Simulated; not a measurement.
# AsI, a composed functional: a self-consistent calculation at fixed positions

Program: an electronic-structure code (development build), plane waves with its own PAW datasets. The system is an isolated atom, molecule or cluster in a periodic box.

## Input

Lengths are in Å, energies in eV and positions fractional. Keys for the starting density, mixing and convergence are left out.

```yaml
crystal:
  lattice:
    - [13.300758, 0.0, 0.0]
    - [0.0, 13.300758, 0.0]
    - [0.0, 0.0, 13.300758]
  atoms:
    - { symbol: As, position: [0.5, 0.5, 0.411095504], spin: 1.0 }
    - { symbol: I, position: [0.5, 0.5, 0.588904496], spin: 0.0 }
kpoints:
  mp_grid: { grid: [1, 1, 1], shift: [0.0, 0.0, 0.0] }
magnetization:
  spin_polarized: true
scf:
  occupations: { method: fermi_dirac, width: 0.012 }
hamiltonian:
  pseudopotentials: { kind: paw }
  xc: { exchange: { rpw86: 0.24, b88: 0.76 }, correlation: pbe }
basis:
  ecutwfc: 420
total_charge: -1
```

## Result

- Free energy: -12414.9328 eV per cell, -6207.4664 eV per atom (its zero depends on the PAW datasets)
- Energy extrapolated to zero smearing: -12414.9328 eV per cell
- Valence electrons: 33
- k-points at the start of the run: 1 (the crystal's symmetry wasn't imposed)
- Spin: collinear
- Total spin moment of the cell: about 1.0 μB

Electrons near each atom are the smooth valence density's integral over a sphere (radii in Å: As 1.40, I 1.40). The spheres may overlap, only waves up to 11 Å⁻¹ are summed, and the values aren't ionic charges. The spin moments are the program's own, from other spheres that don't overlap.

| Atom | Electrons | Spin moment, μB |
|---|---|---|
| As 1 | 13.96 | 0.30 |
| I 2 | 15.19 | 0.04 |

Long-wave Fourier components of the smooth valence density, as its integral over the cell times exp(-iG·r), in electrons:

| h k l | d, Å | Re | Im |
|---|---|---|---|
| 0 0 1 | 13.301 | -27.0 | 0.80 |
| 0 1 0 | 13.301 | -31.9 | 0.00 |
| 1 0 0 | 13.301 | -31.9 | 0.00 |
| 0 1 1 | 9.405 | 26.1 | -0.78 |
| 0 1 -1 | 9.405 | 26.1 | 0.78 |
| 1 0 1 | 9.405 | 26.1 | -0.78 |
| 1 0 -1 | 9.405 | 26.1 | 0.78 |
| 1 1 0 | 9.405 | 30.9 | 0.00 |
| 1 -1 0 | 9.405 | 30.7 | 0.00 |
| 1 1 1 | 7.679 | -25.4 | 0.70 |
| 1 1 -1 | 7.679 | -25.4 | -0.70 |
| 1 -1 1 | 7.679 | -25.3 | 0.79 |
| 1 -1 -1 | 7.679 | -25.3 | -0.79 |
| 0 0 2 | 6.650 | 12.6 | -1.05 |

This state isn't known to be the ground state.
